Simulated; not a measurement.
# SH2, r2SCAN: a self-consistent calculation at fixed positions

Program: an electronic-structure code (development build), plane waves with its own PAW datasets. The system is an isolated atom, molecule or cluster in a periodic box.

## Input

Lengths are in Å, energies in eV and positions fractional. Keys for the starting density, mixing and convergence are left out.

```yaml
crystal:
  lattice:
    - [10.381159, 0.0, 0.0]
    - [0.0, 9.024259, 0.0]
    - [0.0, 0.0, 9.988796]
  atoms:
    - { symbol: S, position: [0.540099063, 0.478297857, 0.432112502] }
    - { symbol: H, position: [0.584219482, 0.508176078, 0.567887498] }
    - { symbol: H, position: [0.415780518, 0.521702143, 0.454138086] }
kpoints:
  mp_grid: { grid: [1, 1, 1], shift: [0.0, 0.0, 0.0] }
magnetization:
  spin_polarized: false
scf:
  occupations: { method: fermi_dirac }
  lower_state_search: "off"
hamiltonian:
  pseudopotentials: { kind: paw }
  xc: r2scan
basis:
  ecutwfc: 500
```

## Result

- Free energy: -937.8215 eV per cell, -312.6072 eV per atom (its zero depends on the PAW datasets)
- Energy extrapolated to zero smearing: -937.8215 eV per cell
- Valence electrons: 8
- k-points at the start of the run: 1
- Spin: not polarised

Electrons near each atom are the smooth valence density's integral over a sphere (radii in Å: S 1.32, H 0.66). The spheres may overlap, only waves up to 11 Å⁻¹ are summed, and the values aren't ionic charges.

| Atom | Electrons |
|---|---|
| S 1 | 5.50 |
| H 2 | 0.66 |
| H 3 | 0.73 |

Long-wave Fourier components of the smooth valence density, as its integral over the cell times exp(-iG·r), in electrons:

| h k l | d, Å | Re | Im |
|---|---|---|---|
| 1 0 0 | 10.381 | -7.11 | 1.45 |
| 0 0 1 | 9.989 | -6.85 | -2.27 |
| 0 1 0 | 9.024 | -7.20 | -0.60 |
| 1 0 1 | 7.198 | 6.39 | 0.86 |
| 1 0 -1 | 7.198 | 5.79 | -3.24 |
| 1 1 0 | 6.811 | 6.58 | -0.73 |
| 1 -1 0 | 6.811 | 6.23 | -1.85 |
| 0 1 1 | 6.696 | 5.94 | 2.52 |
| 0 1 -1 | 6.696 | 6.42 | -1.50 |
| 1 1 1 | 5.627 | -5.67 | -1.30 |
| 1 1 -1 | 5.627 | -5.61 | 2.48 |
| 1 -1 1 | 5.627 | -5.82 | -0.21 |
| 1 -1 -1 | 5.627 | -4.87 | 3.28 |
| 2 0 0 | 5.191 | 4.92 | -2.26 |

This state isn't known to be the ground state.
